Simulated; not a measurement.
# YbSe, PBEsol with spin-orbit coupling: a self-consistent calculation at fixed positions

Program: an electronic-structure code (development build), plane waves with its own PAW datasets. The cell is strained, with displaced atoms. It was generated, and needn't be a real material.

## Input

Lengths are in Å, energies in eV and positions fractional. Keys for the starting density, mixing and convergence are left out.

```yaml
crystal:
  lattice:
    - [-0.004008, 3.012467, 2.93563]
    - [2.927018, 0.013603, 2.918018]
    - [2.934055, 3.001892, 0.006567]
  atoms:
    - { symbol: Yb, position: [0.002754, 0.98661, 0.992107], spin: 1, spin_axis: [0.69898, 0.71514, 0.00156] }
    - { symbol: Se, position: [0.514099, 0.470379, 0.497943] }
kpoints:
  mp_grid: { grid: [5, 5, 5], shift: [0.5, 0.0, 0.0] }
magnetization:
  noncollinear: true
  spin_orbit: true
scf:
  occupations: { method: fermi_dirac }
hamiltonian:
  pseudopotentials: { kind: paw_fr }
  xc: pbesol
basis:
  ecutwfc: 420
```

## Result

- Free energy: -19120.3766 eV per cell, -9560.1883 eV per atom (its zero depends on the PAW datasets)
- Energy extrapolated to zero smearing: -19120.3344 eV per cell
- Valence electrons: 40
- k-points at the start of the run: 125
- Spin: spinor wavefunctions, with every site's spin moment under 0.01 μB

Electrons near each atom are the smooth valence density's integral over a sphere (radii in Å: Yb 1.40, Se 1.40). The spheres may overlap, only waves up to 11 Å⁻¹ are summed, and the values aren't ionic charges.

| Atom | Electrons |
|---|---|
| Yb 1 | 22.03 |
| Se 2 | 15.14 |

Long-wave Fourier components of the smooth valence density, as its integral over the cell times exp(-iG·r), in electrons:

| h k l | d, Å | Re | Im |
|---|---|---|---|
| 1 0 0 | 3.421 | 5.86 | 0.75 |
| 1 1 1 | 3.414 | 5.77 | 0.75 |
| 0 0 1 | 3.404 | 5.79 | 0.72 |
| 0 1 0 | 3.393 | 5.95 | -0.71 |
| 1 0 1 | 3.000 | 27.3 | -0.29 |
| 0 1 1 | 2.933 | 26.6 | 4.29 |
| 1 1 0 | 2.924 | 26.8 | 2.12 |
| 2 1 1 | 2.102 | 20.6 | 1.42 |
| 1 1 2 | 2.098 | 20.4 | 3.07 |
| 1 -1 0 | 2.096 | 20.3 | -3.47 |
| 0 1 -1 | 2.085 | 20.4 | 1.82 |
| 1 0 -1 | 2.074 | 20.4 | -1.64 |
| 1 2 1 | 2.067 | 19.7 | 4.80 |
| 2 0 1 | 1.805 | 3.76 | 1.29 |

This state isn't known to be the ground state.
